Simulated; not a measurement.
# Pb3La, PBE with spin-orbit coupling: a self-consistent calculation at fixed positions

Program: an electronic-structure code (development build), plane waves with its own PAW datasets. The cell is a known structure type with other elements put in, then strained and with its atoms displaced. It was generated, and needn't be a real material.

## Input

Lengths are in Å, energies in eV and positions fractional. Keys for the starting density, mixing and convergence are left out.

```yaml
crystal:
  lattice:
    - [4.9589, 0.000262, 0.00033]
    - [0.000262, 4.960723, 0.001742]
    - [0.00033, 0.001742, 4.966405]
  atoms:
    - { symbol: Pb, position: [0.996397, 0.522106, 0.511372] }
    - { symbol: Pb, position: [0.478859, 0.01545, 0.500786] }
    - { symbol: Pb, position: [0.491329, 0.507223, 0.992179] }
    - { symbol: La, position: [0.00151, 0.013773, 0.000773] }
kpoints:
  mp_grid: { grid: [4, 4, 4], shift: [0.5, 0.5, 0.0] }
magnetization:
  noncollinear: true
  spin_orbit: true
scf:
  occupations: { method: fermi_dirac }
hamiltonian:
  pseudopotentials: { kind: paw_fr }
  xc: pbe
basis:
  ecutwfc: 420
```

## Result

- Free energy: -42092.6681 eV per cell, -10523.1670 eV per atom (its zero depends on the PAW datasets)
- Energy extrapolated to zero smearing: -42092.6335 eV per cell
- Valence electrons: 53
- k-points at the start of the run: 32
- Spin: spinor wavefunctions, with every site's spin moment under 0.01 μB

Electrons near each atom are the smooth valence density's integral over a sphere (radii in Å: Pb 1.40, La 1.40). The spheres may overlap, only waves up to 11 Å⁻¹ are summed, and the values aren't ionic charges.

| Atom | Electrons |
|---|---|
| Pb 1 | 12.08 |
| Pb 2 | 12.08 |
| Pb 3 | 12.08 |
| La 4 | 8.19 |

Long-wave Fourier components of the smooth valence density, as its integral over the cell times exp(-iG·r), in electrons:

| h k l | d, Å | Re | Im |
|---|---|---|---|
| 0 0 1 | 4.966 | -3.61 | 1.33 |
| 0 1 0 | 4.961 | -3.60 | 0.32 |
| 1 0 0 | 4.959 | -3.52 | -1.86 |
| 0 1 1 | 3.511 | -3.89 | -1.41 |
| 1 0 1 | 3.509 | -3.74 | 0.55 |
| 1 0 -1 | 3.509 | -3.77 | 0.29 |
| 0 1 -1 | 3.509 | -3.69 | 0.62 |
| 1 1 0 | 3.507 | -3.68 | 0.29 |
| 1 -1 0 | 3.507 | -3.44 | -2.14 |
| 1 1 1 | 2.866 | 24.8 | -1.06 |
| 1 -1 -1 | 2.865 | 24.6 | 3.95 |
| 1 -1 1 | 2.864 | 24.7 | 3.54 |
| 1 1 -1 | 2.864 | 24.9 | -0.65 |
| 0 0 2 | 2.483 | 20.5 | -0.34 |

This state isn't known to be the ground state.
